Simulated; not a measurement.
# Cr2Na4F8Cl, PBE: a self-consistent calculation at fixed positions

Program: an electronic-structure code (development build), plane waves with its own PAW datasets. The cell is a crystal's, with a point defect. It was generated, and needn't be a real material.

## Input

Lengths are in Å, energies in eV and positions fractional. Keys for the starting density, mixing and convergence are left out.

```yaml
crystal:
  lattice:
    - [3.272184, -0.003987, 0.097733]
    - [-0.011371, 9.502118, 0.067777]
    - [-0.110126, 0.040495, 5.814868]
  atoms:
    - { symbol: Cr, position: [0.011462, 0.002428, 0.998071] }
    - { symbol: Cr, position: [0.977724, 0.503887, 0.494382] }
    - { symbol: Na, position: [0.491716, 0.194125, 0.434503] }
    - { symbol: Na, position: [0.488501, 0.676074, 0.084382] }
    - { symbol: Na, position: [0.499516, 0.819717, 0.568347] }
    - { symbol: Na, position: [0.447441, 0.311308, 0.949678] }
    - { symbol: F, position: [0.577014, 0.4621, 0.237791] }
    - { symbol: F, position: [0.457914, 0.951704, 0.22303] }
    - { symbol: F, position: [0.484324, 0.551502, 0.758126] }
    - { symbol: F, position: [0.5983, 0.047917, 0.767486] }
    - { symbol: F, position: [0.020585, 0.167984, 0.140104] }
    - { symbol: F, position: [0.991837, 0.692453, 0.370205] }
    - { symbol: F, position: [0.012527, 0.80169, 0.871493] }
    - { symbol: F, position: [0.052826, 0.309413, 0.645838] }
    - { symbol: Cl, position: [0.950494, 0.473009, 0.117436] }
kpoints:
  mp_grid: { grid: [6, 2, 3], shift: [0.0, 0.5, 0.5] }
magnetization:
  spin_polarized: false
scf:
  occupations: { method: fermi_dirac }
  lower_state_search: "off"
hamiltonian:
  pseudopotentials: { kind: paw }
  xc: pbe
basis:
  ecutwfc: 420
```

## Result

- Free energy: -20245.8628 eV per cell, -1349.7242 eV per atom (its zero depends on the PAW datasets)
- Energy extrapolated to zero smearing: -20245.5696 eV per cell
- Valence electrons: 127
- k-points at the start of the run: 18
- Spin: not polarised

Electrons near each atom are the smooth valence density's integral over a sphere (radii in Å: Cr 1.40, Na 1.40, F 0.96, Cl 1.28). The spheres may overlap, only waves up to 11 Å⁻¹ are summed, and the values aren't ionic charges.

| Atom | Electrons |
|---|---|
| Cr 1 | 13.85 |
| Cr 2 | 13.65 |
| Na 3 | 8.35 |
| Na 4 | 8.57 |
| Na 5 | 8.32 |
| Na 6 | 8.59 |
| F 7 | 7.17 |
| F 8 | 6.70 |
| F 9 | 6.68 |
| F 10 | 6.71 |
| F 11 | 6.79 |
| F 12 | 6.76 |
| F 13 | 6.71 |
| F 14 | 6.72 |
| Cl 15 | 8.12 |

Long-wave Fourier components of the smooth valence density, as its integral over the cell times exp(-iG·r), in electrons:

| h k l | d, Å | Re | Im |
|---|---|---|---|
| 0 1 0 | 9.501 | -6.33 | -0.32 |
| 0 0 1 | 5.815 | 7.10 | -5.16 |
| 0 1 1 | 4.991 | 15.8 | 2.77 |
| 0 1 -1 | 4.929 | 15.7 | -5.44 |
| 0 2 0 | 4.751 | 10.4 | -1.48 |
| 0 2 1 | 3.705 | -1.16 | -3.88 |
| 0 2 -1 | 3.654 | 13.4 | 3.79 |
| 1 0 0 | 3.273 | -1.90 | -0.33 |
| 0 3 0 | 3.167 | -3.40 | -0.53 |
| 1 -1 0 | 3.097 | -0.37 | -1.65 |
| 1 1 0 | 3.093 | -4.01 | -2.82 |
| 0 0 2 | 2.908 | 12.1 | -4.94 |
| 1 0 1 | 2.866 | 1.96 | -4.17 |
| 1 0 -1 | 2.839 | 0.56 | -1.63 |

This state isn't known to be the ground state.
